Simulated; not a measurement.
# NaO2Rh, PBE: a self-consistent calculation at fixed positions

Program: an electronic-structure code (development build), plane waves with its own PAW datasets. The cell is strained, with displaced atoms. It was generated, and needn't be a real material.

## Input

Lengths are in Å, energies in eV and positions fractional. Keys for the starting density, mixing and convergence are left out.

```yaml
crystal:
  lattice:
    - [3.015311, 0.005109, 0.007245]
    - [-1.503231, 2.584095, -0.003043]
    - [0.009158, -1.723312, 5.057464]
  atoms:
    - { symbol: Na, position: [0.023258, 0.97066, 0.038279] }
    - { symbol: O, position: [0.311547, 0.432553, 0.689169] }
    - { symbol: O, position: [0.77876, 0.569543, 0.324174] }
    - { symbol: Rh, position: [0.475587, 0.987932, 0.474266] }
kpoints:
  mp_grid: { grid: [7, 7, 4], shift: [0.5, 0.0, 0.5] }
magnetization:
  spin_polarized: false
scf:
  occupations: { method: fermi_dirac }
  lower_state_search: "off"
hamiltonian:
  pseudopotentials: { kind: paw }
  xc: pbe
basis:
  ecutwfc: 420
```

## Result

- Free energy: -9021.3425 eV per cell, -2255.3356 eV per atom (its zero depends on the PAW datasets)
- Energy extrapolated to zero smearing: -9021.3417 eV per cell
- Valence electrons: 38
- k-points at the start of the run: 98
- Spin: not polarised

Electrons near each atom are the smooth valence density's integral over a sphere (radii in Å: Na 1.40, O 0.95, Rh 1.40). The spheres may overlap, only waves up to 11 Å⁻¹ are summed, and the values aren't ionic charges.

| Atom | Electrons |
|---|---|
| Na 1 | 8.67 |
| O 2 | 5.81 |
| O 3 | 5.95 |
| Rh 4 | 17.71 |

Long-wave Fourier components of the smooth valence density, as the integral over the cell of the density times exp(-iG·r), in electrons:

| h k l | d, Å | Re | Im |
|---|---|---|---|
| 0 0 1 | 5.058 | -10.8 | -3.94 |
| 1 0 0 | 2.573 | -3.83 | -2.07 |
| 1 -1 0 | 2.562 | 0.56 | -3.80 |
| 0 1 -1 | 2.550 | -3.60 | 3.34 |
| 0 0 2 | 2.529 | 8.66 | 0.47 |
| 1 0 -1 | 2.464 | 8.46 | 2.08 |
| 1 -1 1 | 2.464 | 6.44 | 1.24 |
| 0 1 0 | 2.449 | 7.77 | 1.86 |
| 1 0 1 | 2.154 | 18.3 | -1.79 |
| 1 -1 -1 | 2.141 | 16.7 | -2.08 |
| 0 1 -2 | 2.137 | 17.6 | 2.08 |
| 1 -1 2 | 1.979 | -0.77 | -7.05 |
| 1 0 -2 | 1.974 | 3.17 | 1.88 |
| 0 1 1 | 1.969 | 3.28 | -2.05 |

This state isn't known to be the ground state.
